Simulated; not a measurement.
# CsCl3Mg, PBE: a self-consistent calculation at fixed positions

Program: an electronic-structure code (development build), plane waves with its own PAW datasets. The cell is a crystal's, with a point defect. It was generated, and needn't be a real material.

## Input

Lengths are in Å, energies in eV and positions fractional. Keys for the starting density, mixing and convergence are left out.

```yaml
crystal:
  lattice:
    - [5.050714, 0.002615, -0.000489]
    - [0.002615, 5.085901, -0.0026]
    - [-0.000489, -0.0026, 5.056797]
  atoms:
    - { symbol: Cs, position: [0.98599, 0.002728, 0.000758] }
    - { symbol: Cl, position: [0.512091, 0.49833, 0.495703] }
    - { symbol: Cl, position: [0.998188, 0.51476, 0.495834] }
    - { symbol: Cl, position: [0.518329, 0.009266, 0.48896] }
    - { symbol: Mg, position: [0.508626, 0.469849, 0.998469] }
kpoints:
  mp_grid: { grid: [4, 4, 4], shift: [0.0, 0.5, 0.0] }
magnetization:
  spin_polarized: false
scf:
  occupations: { method: fermi_dirac }
  lower_state_search: "off"
hamiltonian:
  pseudopotentials: { kind: paw }
  xc: pbe
basis:
  ecutwfc: 420
```

## Result

- Free energy: -10834.8725 eV per cell, -2166.9745 eV per atom (its zero depends on the PAW datasets)
- Energy extrapolated to zero smearing: -10834.8222 eV per cell
- Valence electrons: 40
- k-points at the start of the run: 32
- Spin: not polarised

Electrons near each atom are the smooth valence density's integral over a sphere (radii in Å: Cs 1.40, Cl 1.28, Mg 1.40). The spheres may overlap, only waves up to 11 Å⁻¹ are summed, and the values aren't ionic charges.

| Atom | Electrons |
|---|---|
| Cs 1 | 6.70 |
| Cl 2 | 6.26 |
| Cl 3 | 6.22 |
| Cl 4 | 6.17 |
| Mg 5 | 8.82 |

Long-wave Fourier components of the smooth valence density, as its integral over the cell times exp(-iG·r), in electrons:

| h k l | d, Å | Re | Im |
|---|---|---|---|
| 0 1 0 | 5.086 | -7.91 | -1.55 |
| 0 0 1 | 5.057 | -2.43 | -0.63 |
| 1 0 0 | 5.051 | -7.95 | 2.07 |
| 0 1 -1 | 3.588 | 0.89 | -1.45 |
| 1 1 0 | 3.586 | 7.17 | 2.15 |
| 0 1 1 | 3.584 | 0.89 | -1.78 |
| 1 -1 0 | 3.582 | 6.94 | -1.96 |
| 1 0 -1 | 3.574 | 0.57 | -0.29 |
| 1 0 1 | 3.573 | 0.65 | 0.13 |
| 1 1 -1 | 2.926 | 13.1 | 0.21 |
| 1 1 1 | 2.924 | 13.1 | 0.78 |
| 1 -1 1 | 2.924 | 13.0 | -0.68 |
| 1 -1 -1 | 2.922 | 13.0 | -1.25 |
| 0 2 0 | 2.543 | 16.1 | 1.62 |

This state isn't known to be the ground state.
